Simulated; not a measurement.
# Ge2Mn2Yb, PBEsol with spin-orbit coupling: a self-consistent calculation at fixed positions

Program: an electronic-structure code (development build), plane waves with its own PAW datasets. The cell matches entry 1521173 of the Crystallography Open Database, at 0.973 times its volume per atom.

## Input

Lengths are in Å, energies in eV and positions fractional. Keys for the starting density, mixing and convergence are left out.

```yaml
crystal:
  lattice:
    - [0.0, 4.006079, 0.0]
    - [4.006079, 0.0, 0.0]
    - [2.003039, 2.003039, -5.420176]
  atoms:
    - { symbol: Ge, position: [0.3863, 0.3863, 0.2274] }
    - { symbol: Ge, position: [0.6137, 0.6137, 0.7726] }
    - { symbol: Mn, position: [0.75, 0.25, 0.5] }
    - { symbol: Mn, position: [0.25, 0.75, 0.5] }
    - { symbol: Yb, position: [0.0, 0.0, 0.0] }
kpoints:
  mp_grid: { grid: [5, 5, 4], shift: [0.0, 0.0, 0.0] }
magnetization:
  noncollinear: true
  spin_orbit: true
scf:
  occupations: { method: gaussian, width: 0.0485 }
hamiltonian:
  pseudopotentials: { kind: paw_fr }
  xc: pbesol
basis:
  ecutwfc: 420
```

## Result

- Free energy: -29938.0623 eV per cell, -5987.6125 eV per atom (its zero depends on the PAW datasets)
- Energy extrapolated to zero smearing: -29938.0562 eV per cell
- Valence electrons: 82
- k-points at the start of the run: 33
- Spin: spinor wavefunctions, with every site's spin moment under 0.01 μB

Electrons near each atom are the smooth valence density's integral over a sphere (radii in Å: Ge 1.40, Mn 1.40, Yb 1.40). The spheres may overlap, only waves up to 11 Å⁻¹ are summed, and the values aren't ionic charges.

| Atom | Electrons |
|---|---|
| Ge 1 | 13.31 |
| Ge 2 | 13.31 |
| Mn 3 | 14.57 |
| Mn 4 | 14.57 |
| Yb 5 | 22.04 |

Long-wave Fourier components of the smooth valence density, as its integral over the cell times exp(-iG·r), in electrons:

| h k l | d, Å | Re | Im |
|---|---|---|---|
| 0 0 1 | 5.420 | -2.25 | 0.00 |
| 0 1 0 | 3.758 | 2.04 | 0.00 |
| 0 1 1 | 3.758 | 2.03 | 0.00 |
| 1 0 0 | 3.758 | 2.04 | 0.00 |
| 1 0 1 | 3.758 | 2.03 | 0.00 |
| 1 1 1 | 2.833 | 14.5 | 0.00 |
| 1 -1 0 | 2.833 | 14.5 | 0.00 |
| 0 0 2 | 2.710 | 17.2 | 0.00 |
| 0 1 2 | 2.683 | 25.0 | 0.00 |
| 1 0 2 | 2.683 | 25.0 | 0.00 |
| 0 1 -1 | 2.683 | 25.0 | 0.00 |
| 1 0 -1 | 2.683 | 25.0 | 0.00 |
| 1 1 2 | 2.510 | 35.3 | 0.00 |
| 1 1 0 | 2.510 | 35.3 | 0.00 |

A later search on this cell and these settings reached a state 209 meV per atom lower, so the state above isn't the ground state.
